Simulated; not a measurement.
# Al2S8P2Se, r2SCAN: a self-consistent calculation at fixed positions

Program: an electronic-structure code (development build), plane waves with its own PAW datasets. The cell is a crystal's, with a point defect. It was generated, and needn't be a real material.

## Input

Lengths are in Å, energies in eV and positions fractional. Keys for the starting density, mixing and convergence are left out.

```yaml
crystal:
  lattice:
    - [5.733399, 0.001725, 0.000781]
    - [0.001744, 5.80095, -0.008061]
    - [0.00126, -0.012866, 9.258581]
  atoms:
    - { symbol: Al, position: [0.499234, 0.990019, 0.502868] }
    - { symbol: S, position: [0.199648, 0.263884, 0.125582] }
    - { symbol: S, position: [0.808424, 0.74713, 0.119803] }
    - { symbol: S, position: [0.19735, 0.746468, 0.879359] }
    - { symbol: S, position: [0.795791, 0.264002, 0.873948] }
    - { symbol: Al, position: [0.994663, 0.99757, 0.998371] }
    - { symbol: S, position: [0.735748, 0.799465, 0.627958] }
    - { symbol: S, position: [0.265481, 0.197868, 0.625494] }
    - { symbol: S, position: [0.739992, 0.206716, 0.379132] }
    - { symbol: S, position: [0.258551, 0.797371, 0.365722] }
    - { symbol: P, position: [0.984432, 0.500172, 0.996815] }
    - { symbol: P, position: [0.000649, 0.995232, 0.499198] }
    - { symbol: Se, position: [0.060191, 0.451767, 0.412899] }
kpoints:
  mp_grid: { grid: [3, 3, 2], shift: [0.0, 0.0, 0.5] }
magnetization:
  spin_polarized: false
scf:
  occupations: { method: fermi_dirac, width: 0.019 }
  lower_state_search: "off"
hamiltonian:
  pseudopotentials: { kind: paw }
  xc: r2scan
basis:
  ecutwfc: 500
```

## Result

- Free energy: -15326.5192 eV per cell, -1178.9630 eV per atom (its zero depends on the PAW datasets)
- Energy extrapolated to zero smearing: -15326.5191 eV per cell
- Valence electrons: 80
- k-points at the start of the run: 9
- Spin: not polarised

Electrons near each atom are the smooth valence density's integral over a sphere (radii in Å: Al 1.40, S 1.32, P 1.39, Se 1.40). The spheres may overlap, only waves up to 11 Å⁻¹ are summed, and the values aren't ionic charges.

| Atom | Electrons |
|---|---|
| Al 1 | 3.08 |
| S 2 | 5.38 |
| S 3 | 5.54 |
| S 4 | 5.44 |
| S 5 | 5.46 |
| Al 6 | 2.81 |
| S 7 | 5.40 |
| S 8 | 5.40 |
| S 9 | 5.48 |
| S 10 | 5.47 |
| P 11 | 5.14 |
| P 12 | 4.75 |
| Se 13 | 15.04 |

Long-wave Fourier components of the smooth valence density, as its integral over the cell times exp(-iG·r), in electrons:

| h k l | d, Å | Re | Im |
|---|---|---|---|
| 0 0 1 | 9.259 | -12.5 | -7.74 |
| 0 1 0 | 5.801 | -5.27 | -3.91 |
| 1 0 0 | 5.733 | 25.0 | -4.88 |
| 0 1 -1 | 4.922 | 2.32 | -3.08 |
| 0 1 1 | 4.910 | -1.64 | 10.7 |
| 1 0 1 | 4.875 | -6.04 | -2.60 |
| 1 0 -1 | 4.874 | 0.38 | 11.3 |
| 0 0 2 | 4.629 | 15.1 | 11.8 |
| 1 1 0 | 4.079 | -13.2 | 1.01 |
| 1 -1 0 | 4.077 | -10.5 | 7.14 |
| 1 1 -1 | 3.735 | 7.13 | -6.64 |
| 1 -1 1 | 3.734 | 9.66 | -1.93 |
| 1 1 1 | 3.730 | 8.58 | 5.31 |
| 1 -1 -1 | 3.728 | 1.14 | -11.9 |

This state isn't known to be the ground state.
